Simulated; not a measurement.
# SiCs2F6, PBE: a self-consistent calculation at fixed positions

Program: an electronic-structure code (development build), plane waves with its own PAW datasets. The cell is strained, with displaced atoms. It was generated, and needn't be a real material.

## Input

Lengths are in Å, energies in eV and positions fractional. Keys for the starting density, mixing and convergence are left out.

```yaml
crystal:
  lattice:
    - [0.037175, 4.460686, 4.334105]
    - [4.50693, 0.022645, 4.348636]
    - [4.473789, 4.442075, 0.055786]
  atoms:
    - { symbol: Si, position: [0.971853, 0.011198, 0.012518] }
    - { symbol: Cs, position: [0.255268, 0.245367, 0.271384] }
    - { symbol: Cs, position: [0.765276, 0.736392, 0.758069] }
    - { symbol: F, position: [0.807381, 0.158074, 0.225289] }
    - { symbol: F, position: [0.233823, 0.828615, 0.199019] }
    - { symbol: F, position: [0.201108, 0.811233, 0.751748] }
    - { symbol: F, position: [0.783845, 0.223806, 0.783272] }
    - { symbol: F, position: [0.163865, 0.202742, 0.832342] }
    - { symbol: F, position: [0.790975, 0.74312, 0.247843] }
kpoints:
  mp_grid: { grid: [4, 4, 4], shift: [0.0, 0.0, 0.5] }
magnetization:
  spin_polarized: false
scf:
  occupations: { method: methfessel_paxton, width: 0.0576 }
  lower_state_search: "off"
hamiltonian:
  pseudopotentials: { kind: paw }
  xc: pbe
basis:
  ecutwfc: 420
```

## Result

- Free energy: -16836.8164 eV per cell, -1870.7574 eV per atom (its zero depends on the PAW datasets)
- Energy extrapolated to zero smearing: -16836.8164 eV per cell
- Valence electrons: 64
- k-points at the start of the run: 32
- Spin: not polarised

Electrons near each atom are the smooth valence density's integral over a sphere (radii in Å: Si 1.40, Cs 1.40, F 0.96). The spheres may overlap, only waves up to 11 Å⁻¹ are summed, and the values aren't ionic charges.

| Atom | Electrons |
|---|---|
| Si 1 | 5.66 |
| Cs 2 | 6.71 |
| Cs 3 | 6.71 |
| F 4 | 6.81 |
| F 5 | 6.68 |
| F 6 | 6.65 |
| F 7 | 6.70 |
| F 8 | 6.80 |
| F 9 | 6.66 |

Long-wave Fourier components of the smooth valence density, as its integral over the cell times exp(-iG·r), in electrons:

| h k l | d, Å | Re | Im |
|---|---|---|---|
| 1 1 1 | 5.134 | 10.1 | 0.46 |
| 0 1 0 | 5.098 | 13.6 | 0.14 |
| 1 0 0 | 5.076 | 13.8 | 0.71 |
| 0 0 1 | 5.046 | 9.41 | -0.69 |
| 0 1 1 | 4.471 | 5.87 | -4.11 |
| 1 0 1 | 4.440 | 4.57 | 1.00 |
| 1 1 0 | 4.313 | 5.74 | -4.96 |
| 1 1 2 | 3.152 | -2.56 | -4.61 |
| 1 -1 0 | 3.149 | 0.72 | -1.00 |
| 1 2 1 | 3.129 | -0.60 | -8.30 |
| 2 1 1 | 3.108 | -0.94 | 0.97 |
| 1 0 -1 | 3.080 | -0.03 | -3.21 |
| 0 1 -1 | 3.079 | -1.01 | -1.04 |
| 1 2 2 | 2.701 | -5.48 | -2.50 |

This state isn't known to be the ground state.
